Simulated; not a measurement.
# SLu, PBEsol: a self-consistent calculation at fixed positions

Program: an electronic-structure code (development build), plane waves with its own PAW datasets. The cell is disordered. It was generated, and needn't be a real material.

## Input

Lengths are in Å, energies in eV and positions fractional. Keys for the starting density, mixing and convergence are left out.

```yaml
crystal:
  lattice:
    - [3.519066, 0.556598, 0.288081]
    - [-1.184049, 2.98123, 0.675484]
    - [-0.090292, 0.357832, 3.817725]
  atoms:
    - { symbol: S, position: [0.480216, 0.979295, 0.452693] }
    - { symbol: Lu, position: [0.929859, 0.732486, 0.0135] }
kpoints:
  mp_grid: { grid: [5, 6, 5], shift: [0.5, 0.0, 0.0] }
magnetization:
  spin_polarized: false
scf:
  occupations: { method: fermi_dirac, width: 0.1484 }
  lower_state_search: "off"
hamiltonian:
  pseudopotentials: { kind: paw }
  xc: pbesol
basis:
  ecutwfc: 420
```

## Result

- Free energy: -15499.3382 eV per cell, -7749.6691 eV per atom (its zero depends on the PAW datasets)
- Energy extrapolated to zero smearing: -15499.2826 eV per cell
- Valence electrons: 31
- k-points at the start of the run: 76
- Spin: not polarised

Electrons near each atom are the smooth valence density's integral over a sphere (radii in Å: S 1.32, Lu 1.40). The spheres may overlap, only waves up to 11 Å⁻¹ are summed, and the values aren't ionic charges.

| Atom | Electrons |
|---|---|
| S 1 | 5.46 |
| Lu 2 | 23.01 |

Long-wave Fourier components of the smooth valence density, as the integral over the cell of the density times exp(-iG·r), in electrons:

| h k l | d, Å | Re | Im |
|---|---|---|---|
| 0 0 1 | 3.625 | 15.6 | -2.64 |
| 1 0 0 | 3.470 | 13.5 | 7.53 |
| 0 1 0 | 3.045 | 0.80 | 17.6 |
| 0 1 1 | 2.817 | -2.55 | 15.5 |
| 1 0 1 | 2.702 | 17.2 | 6.53 |
| 1 -1 0 | 2.604 | 3.12 | -14.8 |
| 1 0 -1 | 2.348 | 14.0 | 7.04 |
| 1 -1 -1 | 2.308 | 7.05 | -13.5 |
| 1 1 1 | 2.083 | -5.07 | 12.2 |
| 1 1 0 | 2.066 | -7.61 | 10.8 |
| 0 1 -1 | 2.033 | -3.27 | 12.7 |
| 1 -1 1 | 1.964 | 3.67 | -11.7 |
| 0 1 2 | 1.837 | 1.01 | 11.7 |
| 0 0 2 | 1.812 | 11.4 | -1.67 |

This state isn't known to be the ground state.
